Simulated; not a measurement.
# CsTeAg5S2, r2SCAN: a self-consistent calculation at fixed positions

Program: an electronic-structure code (development build), plane waves with its own PAW datasets. The cell is a crystal's, with a point defect. It was generated, and needn't be a real material. It carries a charge of -2 e.

## Input

Lengths are in Å, energies in eV and positions fractional. Keys for the starting density, mixing and convergence are left out.

```yaml
crystal:
  lattice:
    - [4.422094, 0.042724, -0.016097]
    - [0.042724, 4.40599, 0.030297]
    - [-0.041952, 0.078963, 11.280539]
  atoms:
    - { symbol: Cs, position: [0.482964, 0.502024, 0.513663] }
    - { symbol: Te, position: [0.502117, 0.495253, 0.001193] }
    - { symbol: Ag, position: [0.018055, 0.005916, 0.000703] }
    - { symbol: Ag, position: [0.003818, 0.475445, 0.199519] }
    - { symbol: Ag, position: [0.524231, 0.9896, 0.200382] }
    - { symbol: S, position: [0.981711, 0.476065, 0.803733] }
    - { symbol: Ag, position: [0.504876, 0.001402, 0.79549] }
    - { symbol: Ag, position: [0.97291, 0.987246, 0.319323] }
    - { symbol: S, position: [0.019197, 0.003275, 0.673172] }
kpoints:
  mp_grid: { grid: [4, 4, 2], shift: [0.5, 0.5, 0.5] }
magnetization:
  spin_polarized: false
scf:
  occupations: { method: fermi_dirac }
  lower_state_search: "off"
hamiltonian:
  pseudopotentials: { kind: paw }
  xc: r2scan
total_charge: -2
basis:
  ecutwfc: 500
```

## Result

- Free energy: -52489.2355 eV per cell, -5832.1373 eV per atom (its zero depends on the PAW datasets)
- Energy extrapolated to zero smearing: -52489.1625 eV per cell
- Valence electrons: 134
- k-points at the start of the run: 16
- Spin: not polarised

Electrons near each atom are the smooth valence density's integral over a sphere (radii in Å: Cs 1.40, Te 1.40, Ag 1.40, S 1.32). The spheres may overlap, only waves up to 11 Å⁻¹ are summed, and the values aren't ionic charges.

| Atom | Electrons |
|---|---|
| Cs 1 | 6.75 |
| Te 2 | 14.14 |
| Ag 3 | 18.00 |
| Ag 4 | 18.18 |
| Ag 5 | 18.21 |
| S 6 | 5.22 |
| Ag 7 | 18.02 |
| Ag 8 | 18.35 |
| S 9 | 5.32 |

Long-wave Fourier components of the smooth valence density, as the integral over the cell of the density times exp(-iG·r), in electrons:

| h k l | d, Å | Re | Im |
|---|---|---|---|
| 0 0 1 | 11.280 | 33.6 | -23.1 |
| 0 0 2 | 5.640 | -22.2 | -0.18 |
| 1 0 0 | 4.421 | 6.47 | 2.93 |
| 0 1 0 | 4.405 | 29.4 | -1.86 |
| 1 0 -1 | 4.127 | -6.77 | 20.3 |
| 0 1 1 | 4.123 | 3.39 | -1.99 |
| 1 0 1 | 4.106 | 0.77 | -22.4 |
| 0 1 -1 | 4.084 | 2.25 | -2.18 |
| 0 0 3 | 3.760 | 1.75 | 9.78 |
| 0 1 2 | 3.495 | -21.9 | 14.1 |
| 1 0 -2 | 3.492 | -0.39 | -8.02 |
| 1 0 2 | 3.467 | -3.64 | -2.51 |
| 0 1 -2 | 3.448 | -19.1 | -14.0 |
| 1 1 0 | 3.151 | -0.36 | 0.51 |

This state isn't known to be the ground state.
